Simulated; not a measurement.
# Y2O4Co2, r2SCAN +U: a self-consistent calculation at fixed positions

Program: an electronic-structure code (development build), plane waves with its own PAW datasets. The cell is a known structure type with other elements put in, at an estimated volume. It was generated, and needn't be a real material.

## Input

Lengths are in Å, energies in eV and positions fractional. Keys for the starting density, mixing and convergence are left out.

```yaml
crystal:
  lattice:
    - [1.74947615, 3.03017765, 0.0]
    - [-1.74947615, 3.03017765, 0.0]
    - [0.0, 0.0, 11.2749174]
  atoms:
    - { symbol: "Y", position: [0.0, 0.0, 0.0] }
    - { symbol: "Y", position: [0.0, 0.0, 0.5] }
    - { symbol: O, position: [0.3333, 0.3334, 0.0905] }
    - { symbol: O, position: [0.6666, 0.6667, 0.5905] }
    - { symbol: O, position: [0.3333, 0.3334, 0.4095] }
    - { symbol: O, position: [0.6667, 0.6667, 0.9095] }
    - { symbol: Co, position: [0.3333, 0.3334, 0.25], spin: 3.0 }
    - { symbol: Co, position: [0.6666, 0.6667, 0.75], spin: -3.0 }
kpoints:
  mp_grid: { grid: [6, 6, 2], shift: [0.0, 0.0, 0.0] }
magnetization:
  spin_polarized: true
scf:
  occupations: { method: fermi_dirac }
hamiltonian:
  pseudopotentials: { kind: paw }
  xc: r2scan
  hubbard: { projectors: atomic, sites: [{ species: Co, l: d, u_eff: 1.54 }] }
basis:
  ecutwfc: 500
```

## Result

- Free energy: -20265.6697 eV per cell, -2533.2087 eV per atom (its zero depends on the PAW datasets)
- Energy extrapolated to zero smearing: -20265.6697 eV per cell
- Valence electrons: 80
- k-points at the start of the run: 40
- Spin: collinear
- Total spin moment of the cell: about 0.0 μB

Electrons near each atom are the smooth valence density's integral over a sphere (radii in Å: Y 1.40, O 0.95, Co 1.39). The spheres may overlap, only waves up to 11 Å⁻¹ are summed, and the values aren't ionic charges. The spin moments are the program's own, from other spheres that don't overlap.

| Atom | Electrons | Spin moment, μB |
|---|---|---|
| Y 1 | 9.06 | 0.00 |
| Y 2 | 9.06 | 0.00 |
| O 3 | 5.84 | 0.02 |
| O 4 | 5.84 | -0.02 |
| O 5 | 5.84 | 0.02 |
| O 6 | 5.84 | -0.02 |
| Co 7 | 16.98 | 1.75 |
| Co 8 | 16.98 | -1.75 |

Long-wave Fourier components of the smooth valence density, as its integral over the cell times exp(-iG·r), in electrons:

| h k l | d, Å | Re | Im |
|---|---|---|---|
| 0 0 2 | 5.638 | -4.41 | 0.00 |
| 0 1 0 | 3.030 | -11.1 | 0.01 |
| 1 0 0 | 3.030 | -11.1 | 0.00 |
| 1 1 0 | 3.030 | -11.1 | 0.00 |
| 0 1 1 | 2.926 | -29.7 | 0.01 |
| 0 1 -1 | 2.926 | 29.7 | -0.01 |
| 1 0 1 | 2.926 | -29.7 | -0.01 |
| 1 0 -1 | 2.926 | 29.7 | 0.01 |
| 1 1 1 | 2.926 | 29.7 | 0.00 |
| 1 1 -1 | 2.926 | -29.7 | 0.00 |
| 0 0 4 | 2.819 | 23.2 | 0.00 |
| 0 1 2 | 2.669 | 17.4 | 0.00 |
| 0 1 -2 | 2.669 | 17.4 | 0.00 |
| 1 0 2 | 2.669 | 17.4 | 0.01 |

This state isn't known to be the ground state.
